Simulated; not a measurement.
# O2Bi4, r2SCAN: a self-consistent calculation at fixed positions

Program: an electronic-structure code (development build), plane waves with its own PAW datasets. The cell is a known structure type with other elements put in, at an estimated volume. It was generated, and needn't be a real material.

## Input

Lengths are in Å, energies in eV and positions fractional. Keys for the starting density, mixing and convergence are left out.

```yaml
crystal:
  lattice:
    - [0.0, 5.121054, 5.121054]
    - [5.121054, 0.0, 5.121054]
    - [5.121054, 5.121054, 0.0]
  atoms:
    - { symbol: O, position: [0.0, 0.0, 0.0] }
    - { symbol: O, position: [0.25, 0.25, 0.25] }
    - { symbol: Bi, position: [0.125, 0.125, 0.125] }
    - { symbol: Bi, position: [0.625, 0.125, 0.125] }
    - { symbol: Bi, position: [0.125, 0.125, 0.625] }
    - { symbol: Bi, position: [0.125, 0.625, 0.125] }
kpoints:
  mp_grid: { grid: [3, 3, 3], shift: [0.0, 0.0, 0.0] }
magnetization:
  spin_polarized: false
scf:
  occupations: { method: fermi_dirac }
  lower_state_search: "off"
hamiltonian:
  pseudopotentials: { kind: paw }
  xc: r2scan
basis:
  ecutwfc: 500
```

## Result

- Free energy: -50774.3832 eV per cell, -8462.3972 eV per atom (its zero depends on the PAW datasets)
- Energy extrapolated to zero smearing: -50774.2798 eV per cell
- Valence electrons: 72
- k-points at the start of the run: 4
- Spin: not polarised

Electrons near each atom are the smooth valence density's integral over a sphere (radii in Å: O 0.95, Bi 1.40). The spheres may overlap, only waves up to 11 Å⁻¹ are summed, and the values aren't ionic charges.

| Atom | Electrons |
|---|---|
| O 1 | 5.79 |
| O 2 | 5.79 |
| Bi 3 | 12.73 |
| Bi 4 | 12.73 |
| Bi 5 | 12.73 |
| Bi 6 | 12.73 |

Long-wave Fourier components of the smooth valence density, as its integral over the cell times exp(-iG·r), in electrons:

| h k l | d, Å | Re | Im |
|---|---|---|---|
| 0 0 1 | 5.913 | 22.9 | -22.9 |
| 0 1 0 | 5.913 | 22.9 | -22.9 |
| 1 0 0 | 5.913 | 22.9 | -22.9 |
| 1 1 1 | 5.913 | 22.9 | 22.9 |
| 0 1 -1 | 3.621 | 9.82 | 0.00 |
| 1 0 -1 | 3.621 | 9.82 | 0.00 |
| 1 1 2 | 3.621 | 9.82 | 0.00 |
| 1 -1 0 | 3.621 | 9.82 | 0.00 |
| 1 2 1 | 3.621 | 9.82 | 0.00 |
| 2 1 1 | 3.621 | 9.82 | 0.00 |
| 0 1 2 | 3.088 | -6.87 | -6.87 |
| 0 2 1 | 3.088 | -6.87 | -6.87 |
| 1 0 2 | 3.088 | -6.87 | -6.87 |
| 1 1 -1 | 3.088 | -6.87 | 6.87 |

This state isn't known to be the ground state.
